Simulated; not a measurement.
# Ti2Ta2N2, r2SCANh: a self-consistent calculation at fixed positions

Program: an electronic-structure code (development build), plane waves with its own PAW datasets. The cell is a known structure type with other elements put in, at an estimated volume. It was generated, and needn't be a real material.

## Input

Lengths are in Å, energies in eV and positions fractional. Keys for the starting density, mixing and convergence are left out.

```yaml
crystal:
  lattice:
    - [3.07346, 0.0, 0.0]
    - [0.0, 3.07346, 0.0]
    - [0.0, 0.0, 7.780911]
  atoms:
    - { symbol: Ti, position: [0.0, 0.5, 0.9], spin: 1.0 }
    - { symbol: Ti, position: [0.5, 0.0, 0.1], spin: -1.0 }
    - { symbol: Ta, position: [0.0, 0.5, 0.335], spin: 0.0 }
    - { symbol: Ta, position: [0.5, 0.0, 0.665], spin: 0.0 }
    - { symbol: "N", position: [0.0, 0.5, 0.617], spin: 0.0 }
    - { symbol: "N", position: [0.5, 0.0, 0.383], spin: 0.0 }
kpoints:
  mp_grid: { grid: [6, 6, 3], shift: [0, 0, 0] }
magnetization:
  spin_polarized: true
scf:
  occupations: { method: fermi_dirac }
hamiltonian:
  pseudopotentials: { kind: paw }
  xc: r2scanh
basis:
  ecutwfc: 500
```

## Result

- Free energy: -25667.4500 eV per cell, -4277.9083 eV per atom (its zero depends on the PAW datasets)
- Energy extrapolated to zero smearing: -25667.4240 eV per cell
- Valence electrons: 60
- k-points at the start of the run: 20
- Spin: collinear
- Total spin moment of the cell: about -1.9 μB

Electrons near each atom are the smooth valence density's integral over a sphere (radii in Å: Ti 1.40, Ta 1.40, N 1.02). The spheres may overlap, only waves up to 11 Å⁻¹ are summed, and the values aren't ionic charges. The spin moments are the program's own, from other spheres that don't overlap.

| Atom | Electrons | Spin moment, μB |
|---|---|---|
| Ti 1 | 11.27 | -0.51 |
| Ti 2 | 11.27 | -0.51 |
| Ta 3 | 11.48 | -0.04 |
| Ta 4 | 11.48 | -0.04 |
| N 5 | 5.14 | 0.00 |
| N 6 | 5.14 | 0.00 |

Long-wave Fourier components of the smooth valence density, as its integral over the cell times exp(-iG·r), in electrons:

| h k l | d, Å | Re | Im |
|---|---|---|---|
| 0 0 1 | 7.781 | -0.87 | 0.00 |
| 0 0 2 | 3.890 | -2.02 | 0.00 |
| 0 1 1 | 2.858 | 0.00 | -1.94 |
| 0 1 -1 | 2.858 | 0.00 | 1.94 |
| 1 0 1 | 2.858 | 0.00 | 1.94 |
| 1 0 -1 | 2.858 | 0.00 | -1.94 |
| 0 0 3 | 2.594 | 9.95 | 0.00 |
| 0 1 2 | 2.412 | 0.00 | -14.2 |
| 0 1 -2 | 2.412 | 0.00 | 14.2 |
| 1 0 2 | 2.412 | 0.00 | 14.2 |
| 1 0 -2 | 2.412 | 0.00 | -14.2 |
| 1 1 0 | 2.173 | -23.5 | 0.00 |
| 1 -1 0 | 2.173 | -23.5 | 0.00 |
| 1 1 1 | 2.093 | -0.88 | 0.00 |

This state isn't known to be the ground state. A hybrid can settle in a wrong state on a partly filled d or f shell, so these values are doubtful.
